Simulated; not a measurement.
# C4Sr2B3, r2SCAN: a self-consistent calculation at fixed positions

Program: an electronic-structure code (development build), plane waves with its own PAW datasets. The cell is a crystal's, with a point defect. It was generated, and needn't be a real material.

## Input

Lengths are in Å, energies in eV and positions fractional. Keys for the starting density, mixing and convergence are left out.

```yaml
crystal:
  lattice:
    - [-1.794414, 1.776247, 4.778072]
    - [3.493129, 0.032139, -0.046302]
    - [0.064278, 7.078077, 0.033028]
  atoms:
    - { symbol: C, position: [0.737925, 0.409116, 0.30121] }
    - { symbol: C, position: [0.731065, 0.403084, 0.819593] }
    - { symbol: C, position: [0.262172, 0.621289, 0.168769] }
    - { symbol: C, position: [0.261967, 0.663702, 0.6996] }
    - { symbol: Sr, position: [0.989757, 0.990382, 0.004183] }
    - { symbol: Sr, position: [0.995694, 0.053284, 0.491069] }
    - { symbol: B, position: [0.504493, 0.298826, 0.626852] }
    - { symbol: B, position: [0.495542, 0.209624, 0.124342] }
    - { symbol: B, position: [0.480819, 0.732976, 0.887689] }
kpoints:
  mp_grid: { grid: [4, 6, 3], shift: [0.5, 0.0, 0.0] }
magnetization:
  spin_polarized: true
scf:
  occupations: { method: gaussian, width: 0.1178 }
hamiltonian:
  pseudopotentials: { kind: paw }
  xc: r2scan
total_charge: -1
basis:
  ecutwfc: 500
```

## Result

- Free energy: -8565.9875 eV per cell, -951.7764 eV per atom (its zero depends on the PAW datasets)
- Energy extrapolated to zero smearing: -8565.9769 eV per cell
- Valence electrons: 46
- k-points at the start of the run: 36
- Spin: collinear
- Total spin moment of the cell: about -0.6 μB

Electrons near each atom are the smooth valence density's integral over a sphere (radii in Å: C 1.06, Sr 1.40, B 1.15). The spheres may overlap, only waves up to 11 Å⁻¹ are summed, and the values aren't ionic charges. The spin moments are the program's own, from other spheres that don't overlap.

| Atom | Electrons | Spin moment, μB |
|---|---|---|
| C 1 | 3.42 | -0.33 |
| C 2 | 3.55 | -0.01 |
| C 3 | 3.59 | -0.04 |
| C 4 | 3.50 | -0.03 |
| Sr 5 | 8.30 | -0.01 |
| Sr 6 | 8.19 | -0.01 |
| B 7 | 2.41 | 0.01 |
| B 8 | 2.48 | 0.01 |
| B 9 | 2.59 | 0.01 |

Long-wave Fourier components of the smooth valence density, as its integral over the cell times exp(-iG·r), in electrons:

| h k l | d, Å | Re | Im |
|---|---|---|---|
| 0 0 1 | 6.610 | 2.94 | 1.04 |
| 1 0 0 | 4.745 | 6.56 | 0.37 |
| 1 0 1 | 4.740 | -1.07 | -2.30 |
| 1 0 -1 | 3.332 | -1.53 | 1.22 |
| 1 0 2 | 3.326 | 3.54 | 1.87 |
| 1 -1 0 | 3.306 | 3.80 | -0.44 |
| 0 0 2 | 3.305 | 3.21 | -1.33 |
| 0 1 0 | 3.249 | 2.13 | -1.41 |
| 0 1 1 | 3.102 | -1.43 | 2.30 |
| 1 -1 1 | 3.082 | -0.89 | -0.93 |
| 1 -1 -1 | 2.846 | 0.03 | -0.02 |
| 0 1 -1 | 2.759 | 1.08 | 2.86 |
| 2 0 1 | 2.540 | 0.20 | 0.66 |
| 0 1 2 | 2.509 | 11.6 | -1.54 |

This state isn't known to be the ground state.
